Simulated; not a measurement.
# Ir4Ce2Sn4, PBE: a self-consistent calculation at fixed positions

Program: an electronic-structure code (development build), plane waves with its own PAW datasets. The cell is strained, with displaced atoms. It was generated, and needn't be a real material.

## Input

Lengths are in Å, energies in eV and positions fractional. Keys for the starting density, mixing and convergence are left out.

```yaml
crystal:
  lattice:
    - [4.384063, 0.00446, -0.002431]
    - [0.00446, 4.385023, 0.006376]
    - [-0.005427, 0.014235, 9.830709]
  atoms:
    - { symbol: Ir, position: [0.992282, 0.481999, 0.632886] }
    - { symbol: Ir, position: [0.603737, 0.974947, 0.373759] }
    - { symbol: Ce, position: [0.972762, 0.474548, 0.22628] }
    - { symbol: Ce, position: [0.468248, 0.984375, 0.747861] }
    - { symbol: Sn, position: [0.016841, 0.019033, 0.488046] }
    - { symbol: Sn, position: [0.532691, 0.492433, 0.538694] }
    - { symbol: Ir, position: [0.988256, 0.987822, 0.002255] }
    - { symbol: Ir, position: [0.491813, 0.53552, 0.004408] }
    - { symbol: Sn, position: [0.099925, 0.417, 0.889674] }
    - { symbol: Sn, position: [0.516652, 0.996327, 0.125006] }
kpoints:
  mp_grid: { grid: [4, 4, 2], shift: [0.5, 0.5, 0.5] }
magnetization:
  spin_polarized: false
scf:
  occupations: { method: fermi_dirac }
  lower_state_search: "off"
hamiltonian:
  pseudopotentials: { kind: paw }
  xc: pbe
basis:
  ecutwfc: 420
```

## Result

- Free energy: -84984.1114 eV per cell, -8498.4111 eV per atom (its zero depends on the PAW datasets)
- Energy extrapolated to zero smearing: -84983.8941 eV per cell
- Valence electrons: 148
- k-points at the start of the run: 16
- Spin: not polarised

Electrons near each atom are the smooth valence density's integral over a sphere (radii in Å: Ir 1.40, Ce 1.40, Sn 1.40). The spheres may overlap, only waves up to 11 Å⁻¹ are summed, and the values aren't ionic charges.

| Atom | Electrons |
|---|---|
| Ir 1 | 16.58 |
| Ir 2 | 16.57 |
| Ce 3 | 9.40 |
| Ce 4 | 9.43 |
| Sn 5 | 13.11 |
| Sn 6 | 12.99 |
| Ir 7 | 16.49 |
| Ir 8 | 16.65 |
| Sn 9 | 13.49 |
| Sn 10 | 13.10 |

Long-wave Fourier components of the smooth valence density, as its integral over the cell times exp(-iG·r), in electrons:

| h k l | d, Å | Re | Im |
|---|---|---|---|
| 0 0 1 | 9.831 | 5.09 | 1.20 |
| 0 0 2 | 4.915 | 32.9 | -7.47 |
| 0 1 0 | 4.385 | 1.63 | -2.76 |
| 1 0 0 | 4.384 | 0.90 | 4.71 |
| 0 1 1 | 4.009 | 3.24 | -19.3 |
| 1 0 -1 | 4.006 | -13.1 | -22.6 |
| 1 0 1 | 4.002 | 9.89 | 2.44 |
| 0 1 -1 | 4.000 | -5.17 | 21.5 |
| 0 0 3 | 3.277 | 10.6 | 2.42 |
| 0 1 2 | 3.277 | 1.77 | 13.7 |
| 1 0 -2 | 3.274 | 0.51 | -0.55 |
| 1 0 2 | 3.270 | 2.65 | 0.39 |
| 0 1 -2 | 3.267 | -1.09 | -10.9 |
| 1 1 0 | 3.103 | -8.16 | -1.61 |

This state isn't known to be the ground state.
